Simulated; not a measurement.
# Eu4Zn4As6, a composed functional: a self-consistent calculation at fixed positions

Program: an electronic-structure code (development build), plane waves with its own PAW datasets. The cell matches entry 4328429 of the Crystallography Open Database, at 0.993 times its volume per atom.

## Input

Lengths are in Å, energies in eV and positions fractional. Keys for the starting density, mixing and convergence are left out.

```yaml
crystal:
  lattice:
    - [0.0, 4.245552, 0.0]
    - [7.998201, -2.122776, 0.0]
    - [-0.948589, 2.122776, -9.518319]
  atoms:
    - { symbol: Eu, position: [0.26674, 0.86919, 0.33571] }
    - { symbol: Eu, position: [0.73326, 0.13081, 0.66429] }
    - { symbol: Eu, position: [0.39395, 0.73768, 0.94978] }
    - { symbol: Eu, position: [0.60605, 0.26232, 0.05022] }
    - { symbol: Zn, position: [0.04012, 0.76594, 0.6857] }
    - { symbol: Zn, position: [0.95988, 0.23406, 0.3143] }
    - { symbol: Zn, position: [0.41019, 0.47324, 0.65286] }
    - { symbol: Zn, position: [0.58981, 0.52676, 0.34714] }
    - { symbol: As, position: [0.07743, 0.02999, 0.87513] }
    - { symbol: As, position: [0.92257, 0.97001, 0.12487] }
    - { symbol: As, position: [0.15341, 0.50649, 0.19967] }
    - { symbol: As, position: [0.84659, 0.49351, 0.80033] }
    - { symbol: As, position: [0.38709, 0.2341, 0.45992] }
    - { symbol: As, position: [0.61291, 0.7659, 0.54008] }
kpoints:
  mp_grid: { grid: [5, 3, 2], shift: [0.5, 0.5, 0.0] }
magnetization:
  spin_polarized: false
scf:
  occupations: { method: fermi_dirac, width: 0.0717 }
  lower_state_search: standard
hamiltonian:
  pseudopotentials: { kind: paw }
  xc: { exchange: r2scan, correlation: pbe }
basis:
  ecutwfc: 500
```

## Result

- Free energy: -77585.2905 eV per cell, -5541.8065 eV per atom (its zero depends on the PAW datasets)
- Energy extrapolated to zero smearing: -77585.1307 eV per cell
- Valence electrons: 206
- k-points at the start of the run: 16
- Spin: not polarised

Electrons near each atom are the smooth valence density's integral over a sphere (radii in Å: Eu 1.40, Zn 1.40, As 1.40). The spheres may overlap, only waves up to 11 Å⁻¹ are summed, and the values aren't ionic charges.

| Atom | Electrons |
|---|---|
| Eu 1 | 14.72 |
| Eu 2 | 14.72 |
| Eu 3 | 14.69 |
| Eu 4 | 14.69 |
| Zn 5 | 11.28 |
| Zn 6 | 11.28 |
| Zn 7 | 11.26 |
| Zn 8 | 11.26 |
| As 9 | 14.22 |
| As 10 | 14.22 |
| As 11 | 14.28 |
| As 12 | 14.28 |
| As 13 | 14.31 |
| As 14 | 14.31 |

Long-wave Fourier components of the smooth valence density, as its integral over the cell times exp(-iG·r), in electrons:

| h k l | d, Å | Re | Im |
|---|---|---|---|
| 0 0 1 | 9.518 | -6.91 | 0.00 |
| 0 1 0 | 7.959 | 0.91 | 0.00 |
| 0 1 -1 | 6.427 | 16.7 | 0.00 |
| 0 1 1 | 5.828 | -2.63 | 0.00 |
| 0 0 2 | 4.759 | -10.7 | 0.00 |
| 0 1 -2 | 4.276 | 20.0 | 0.00 |
| 1 0 0 | 4.031 | -2.30 | 0.00 |
| 1 -1 1 | 4.031 | -2.29 | 0.00 |
| 1 0 1 | 3.989 | 4.50 | 0.00 |
| 1 -1 0 | 3.989 | 4.50 | 0.00 |
| 0 2 0 | 3.979 | -3.28 | 0.00 |
| 0 1 2 | 3.917 | 15.1 | 0.00 |
| 0 2 -1 | 3.808 | 5.36 | 0.00 |
| 0 2 1 | 3.548 | 34.8 | 0.00 |

This state isn't known to be the ground state.
